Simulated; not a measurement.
# Hf2Pt2, r2SCAN with spin-orbit coupling: a self-consistent calculation at fixed positions

Program: an electronic-structure code (development build), plane waves with its own PAW datasets. The cell is strained, with displaced atoms. It was generated, and needn't be a real material.

## Input

Lengths are in Å, energies in eV and positions fractional. Keys for the starting density, mixing and convergence are left out.

```yaml
crystal:
  lattice:
    - [3.205825, 0.008101, -3.177125]
    - [-0.008862, 3.169112, -0.016963]
    - [3.206122, -0.025826, 3.177422]
  atoms:
    - { symbol: Hf, position: [0.996329, 0.003057, 0.002208] }
    - { symbol: Hf, position: [0.506453, 0.002712, 0.507853] }
    - { symbol: Pt, position: [0.990715, 0.509379, 0.492802] }
    - { symbol: Pt, position: [0.50834, 0.512101, 0.981411] }
kpoints:
  mp_grid: { grid: [4, 6, 4], shift: [0.5, 0.0, 0.5] }
magnetization:
  noncollinear: true
  spin_orbit: true
scf:
  occupations: { method: fermi_dirac, width: 0.0339 }
hamiltonian:
  pseudopotentials: { kind: paw_fr }
  xc: r2scan
basis:
  ecutwfc: 500
```

## Result

- Free energy: -56442.1336 eV per cell, -14110.5334 eV per atom (its zero depends on the PAW datasets)
- Energy extrapolated to zero smearing: -56442.1275 eV per cell
- Valence electrons: 88
- k-points at the start of the run: 48
- Spin: spinor wavefunctions, with every site's spin moment under 0.01 μB

Electrons near each atom are the smooth valence density's integral over a sphere (radii in Å: Hf 1.40, Pt 1.40). The spheres may overlap, only waves up to 11 Å⁻¹ are summed, and the values aren't ionic charges.

| Atom | Electrons |
|---|---|
| Hf 1 | 24.25 |
| Hf 2 | 24.27 |
| Pt 3 | 17.39 |
| Pt 4 | 17.40 |

Long-wave Fourier components of the smooth valence density, as its integral over the cell times exp(-iG·r), in electrons:

| h k l | d, Å | Re | Im |
|---|---|---|---|
| 0 0 1 | 4.513 | -0.06 | 1.78 |
| 1 0 0 | 4.513 | 0.01 | 2.95 |
| 1 0 1 | 3.206 | 13.2 | -3.44 |
| 1 0 -1 | 3.177 | 13.3 | 2.64 |
| 0 1 0 | 3.169 | 13.2 | 0.91 |
| 0 1 -1 | 2.608 | 0.13 | 0.23 |
| 1 1 0 | 2.598 | -0.05 | -0.22 |
| 1 -1 0 | 2.589 | 0.05 | 0.17 |
| 0 1 1 | 2.580 | 0.03 | 0.02 |
| 1 -1 1 | 2.260 | 42.9 | 1.73 |
| 0 0 2 | 2.257 | 42.7 | 0.75 |
| 2 0 0 | 2.257 | 42.9 | -0.39 |
| 1 1 -1 | 2.256 | 42.8 | -2.11 |
| 1 1 1 | 2.248 | 42.8 | -1.35 |

This state isn't known to be the ground state.
